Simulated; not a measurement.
# F6TiRb3, PBE: a self-consistent calculation at fixed positions

Program: an electronic-structure code (development build), plane waves with its own PAW datasets. The cell is a known structure type with other elements put in, then strained and with its atoms displaced. It was generated, and needn't be a real material.

## Input

Lengths are in Å, energies in eV and positions fractional. Keys for the starting density, mixing and convergence are left out.

```yaml
crystal:
  lattice:
    - [0.004617, 4.382085, 4.437184]
    - [4.568828, 0.020112, 4.421689]
    - [4.605733, 4.403494, -0.016792]
  atoms:
    - { symbol: F, position: [0.770453, 0.235227, 0.21303] }
    - { symbol: F, position: [0.220169, 0.776853, 0.203591] }
    - { symbol: F, position: [0.226572, 0.775763, 0.777623] }
    - { symbol: F, position: [0.775506, 0.22771, 0.776978] }
    - { symbol: F, position: [0.212065, 0.222135, 0.776223] }
    - { symbol: F, position: [0.782897, 0.78742, 0.215239] }
    - { symbol: Ti, position: [0.999993, 0.993724, 7.2e-05] }
    - { symbol: Rb, position: [0.252516, 0.243868, 0.249059] }
    - { symbol: Rb, position: [0.745253, 0.752937, 0.751701] }
    - { symbol: Rb, position: [0.495225, 0.501943, 0.509412] }
kpoints:
  mp_grid: { grid: [4, 4, 4], shift: [0.5, 0.5, 0.0] }
magnetization:
  spin_polarized: false
scf:
  occupations: { method: fermi_dirac }
  lower_state_search: "off"
hamiltonian:
  pseudopotentials: { kind: paw }
  xc: pbe
basis:
  ecutwfc: 420
```

## Result

- Free energy: -17164.6797 eV per cell, -1716.4680 eV per atom (its zero depends on the PAW datasets)
- Energy extrapolated to zero smearing: -17164.5507 eV per cell
- Valence electrons: 81
- k-points at the start of the run: 32
- Spin: not polarised

Electrons near each atom are the smooth valence density's integral over a sphere (radii in Å: F 0.96, Ti 1.40, Rb 1.40). The spheres may overlap, only waves up to 11 Å⁻¹ are summed, and the values aren't ionic charges.

| Atom | Electrons |
|---|---|
| F 1 | 6.70 |
| F 2 | 6.75 |
| F 3 | 6.72 |
| F 4 | 6.74 |
| F 5 | 6.73 |
| F 6 | 6.75 |
| Ti 7 | 11.90 |
| Rb 8 | 7.44 |
| Rb 9 | 7.44 |
| Rb 10 | 7.61 |

Long-wave Fourier components of the smooth valence density, as its integral over the cell times exp(-iG·r), in electrons:

| h k l | d, Å | Re | Im |
|---|---|---|---|
| 0 0 1 | 5.185 | 11.2 | 0.74 |
| 1 1 1 | 5.160 | 11.6 | 0.88 |
| 1 0 0 | 5.153 | 9.63 | -0.09 |
| 0 1 0 | 5.130 | 9.67 | 0.24 |
| 0 1 1 | 4.585 | 16.6 | 0.44 |
| 1 1 0 | 4.438 | 17.1 | 0.08 |
| 1 0 1 | 4.383 | 16.9 | -0.06 |
| 1 0 -1 | 3.200 | 11.3 | 0.28 |
| 1 1 2 | 3.183 | 11.8 | -1.18 |
| 1 2 1 | 3.177 | 11.2 | 1.60 |
| 1 -1 0 | 3.154 | 10.5 | -0.39 |
| 0 1 -1 | 3.119 | 11.0 | 1.26 |
| 2 1 1 | 3.118 | 11.5 | -0.46 |
| 0 1 2 | 2.757 | 2.36 | 1.01 |

This state isn't known to be the ground state.
